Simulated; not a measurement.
# NaTmS2, LDA +U with spin-orbit coupling: a self-consistent calculation at fixed positions

Program: an electronic-structure code (development build), plane waves with its own PAW datasets. The cell is a known structure type with other elements put in, then strained and with its atoms displaced. It was generated, and needn't be a real material.

## Input

Lengths are in Å, energies in eV and positions fractional. Keys for the starting density, mixing and convergence are left out.

```yaml
crystal:
  lattice:
    - [1.948659, 3.357069, -0.116154]
    - [-2.070415, 3.427365, -0.07408]
    - [-0.031225, -2.44893, 6.873615]
  atoms:
    - { symbol: Na, position: [0.022562, 0.994202, 0.00093] }
    - { symbol: Tm, position: [0.508269, 0.498856, 0.498744], spin: 2, spin_axis: [-0.00428, -0.33561, 0.94199] }
    - { symbol: S, position: [0.268531, 0.233042, 0.725756] }
    - { symbol: S, position: [0.784046, 0.734807, 0.283367] }
kpoints:
  mp_grid: { grid: [5, 5, 3], shift: [0.0, 0.0, 0.5] }
magnetization:
  noncollinear: true
  spin_orbit: true
scf:
  occupations: { method: gaussian, width: 0.0925 }
hamiltonian:
  pseudopotentials: { kind: paw_fr }
  xc: lda
  hubbard:
    projectors: all-electron-ortho-atomic
    sites: [{ species: Tm, l: f, u_eff: 7.19 }]
basis:
  ecutwfc: 420
```

## Result

- Free energy: -15908.5896 eV per cell, -3977.1474 eV per atom (its zero depends on the PAW datasets)
- Energy extrapolated to zero smearing: -15908.5896 eV per cell
- Valence electrons: 44
- k-points at the start of the run: 75
- Spin: spinor wavefunctions
- Total spin moment of the cell: about (-0.3, 0.1, 1.6) μB

Electrons near each atom are the smooth valence density's integral over a sphere (radii in Å: Na 1.40, Tm 1.40, S 1.32). The spheres may overlap, only waves up to 11 Å⁻¹ are summed, and the values aren't ionic charges. The spin moments are the program's own, under a smooth weight round each atom that overlaps its neighbours', so an atom can show some of a neighbour's spin and they needn't add up to the total.

| Atom | Electrons | Spin moment (x, y, z), μB |
|---|---|---|
| Na 1 | 8.23 | 0.00, 0.00, 0.00 |
| Tm 2 | 20.67 | -0.26, 0.08, 1.55 |
| S 3 | 5.33 | 0.00, 0.00, 0.00 |
| S 4 | 5.37 | 0.00, 0.00, 0.00 |

Eigenvalues of the Hubbard occupation matrices (spin and orbital together):

- Tm 2 4f: 0.01 0.02 1.00 1.00 1.00 1.00 1.00 1.00 1.00 1.00 1.00 1.00 1.00 1.00

Long-wave Fourier components of the smooth valence density, as its integral over the cell times exp(-iG·r), in electrons:

| h k l | d, Å | Re | Im |
|---|---|---|---|
| 0 0 1 | 6.801 | -14.4 | -0.14 |
| 0 1 0 | 3.455 | -9.71 | 0.14 |
| 0 0 2 | 3.401 | 17.5 | 0.54 |
| 1 1 -1 | 3.372 | -8.77 | 0.15 |
| 0 1 -1 | 3.330 | 17.2 | -0.54 |
| 1 0 0 | 3.329 | -9.24 | -0.18 |
| 1 0 -1 | 3.273 | 17.0 | -1.06 |
| 1 1 0 | 3.162 | 17.0 | -1.06 |
| 1 1 -2 | 2.897 | 26.5 | -1.56 |
| 0 1 1 | 2.880 | 26.6 | 0.79 |
| 1 0 1 | 2.770 | 25.5 | -2.46 |
| 1 0 -2 | 2.675 | -6.85 | 0.00 |
| 0 1 -2 | 2.674 | -6.65 | 0.68 |
| 1 1 1 | 2.537 | -6.92 | -0.25 |

This state isn't known to be the ground state. An open f shell has many self-consistent states, and a run often ends in a higher one.
